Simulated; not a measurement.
# Mg2O6MnW, PBE: a self-consistent calculation at fixed positions

Program: an electronic-structure code (development build), plane waves with its own PAW datasets. The cell is a known structure type with other elements put in, then strained and with its atoms displaced. It was generated, and needn't be a real material.

## Input

Lengths are in Å, energies in eV and positions fractional. Keys for the starting density, mixing and convergence are left out.

```yaml
crystal:
  lattice:
    - [0.009128, 3.918782, 3.752957]
    - [3.907915, -0.031682, 3.793767]
    - [3.742447, 3.794124, 0.133786]
  atoms:
    - { symbol: Mg, position: [0.213384, 0.267174, 0.251188] }
    - { symbol: Mg, position: [0.743807, 0.758777, 0.782235] }
    - { symbol: O, position: [0.73938, 0.231272, 0.269166] }
    - { symbol: O, position: [0.240046, 0.787204, 0.222479] }
    - { symbol: O, position: [0.207106, 0.774448, 0.81218] }
    - { symbol: O, position: [0.70284, 0.237874, 0.783482] }
    - { symbol: O, position: [0.23417, 0.26753, 0.788065] }
    - { symbol: O, position: [0.758645, 0.767947, 0.211952] }
    - { symbol: Mn, position: [0.973923, 0.010975, 0.975211] }
    - { symbol: W, position: [0.499084, 0.524042, 0.490938] }
kpoints:
  mp_grid: { grid: [4, 4, 4], shift: [0.5, 0.0, 0.5] }
magnetization:
  spin_polarized: false
scf:
  occupations: { method: fermi_dirac }
  lower_state_search: "off"
hamiltonian:
  pseudopotentials: { kind: paw }
  xc: pbe
basis:
  ecutwfc: 420
```

## Result

- Free energy: -21535.8043 eV per cell, -2153.5804 eV per atom (its zero depends on the PAW datasets)
- Energy extrapolated to zero smearing: -21535.7328 eV per cell
- Valence electrons: 85
- k-points at the start of the run: 32
- Spin: not polarised

Electrons near each atom are the smooth valence density's integral over a sphere (radii in Å: Mg 1.40, O 0.95, Mn 1.40, W 1.40). The spheres may overlap, only waves up to 11 Å⁻¹ are summed, and the values aren't ionic charges.

| Atom | Electrons |
|---|---|
| Mg 1 | 8.59 |
| Mg 2 | 8.61 |
| O 3 | 5.70 |
| O 4 | 5.67 |
| O 5 | 5.91 |
| O 6 | 5.79 |
| O 7 | 5.75 |
| O 8 | 5.90 |
| Mn 9 | 17.45 |
| W 10 | 13.22 |

Long-wave Fourier components of the smooth valence density, as its integral over the cell times exp(-iG·r), in electrons:

| h k l | d, Å | Re | Im |
|---|---|---|---|
| 0 1 0 | 4.474 | 5.12 | 0.45 |
| 1 1 1 | 4.430 | -1.45 | 3.84 |
| 1 0 0 | 4.408 | 4.41 | 2.08 |
| 0 0 1 | 4.222 | 9.76 | 0.77 |
| 1 0 1 | 3.869 | 15.2 | 1.52 |
| 0 1 1 | 3.815 | 16.0 | 3.55 |
| 1 1 0 | 3.703 | 14.5 | 2.33 |
| 1 -1 0 | 2.775 | 21.2 | 3.64 |
| 1 2 1 | 2.722 | 21.0 | 1.14 |
| 2 1 1 | 2.710 | 20.1 | 3.43 |
| 1 1 2 | 2.662 | 19.6 | 3.21 |
| 0 1 -1 | 2.641 | 20.7 | 0.15 |
| 1 0 -1 | 2.596 | 20.8 | 0.96 |
| 2 0 1 | 2.354 | -0.86 | 3.27 |

This state isn't known to be the ground state.
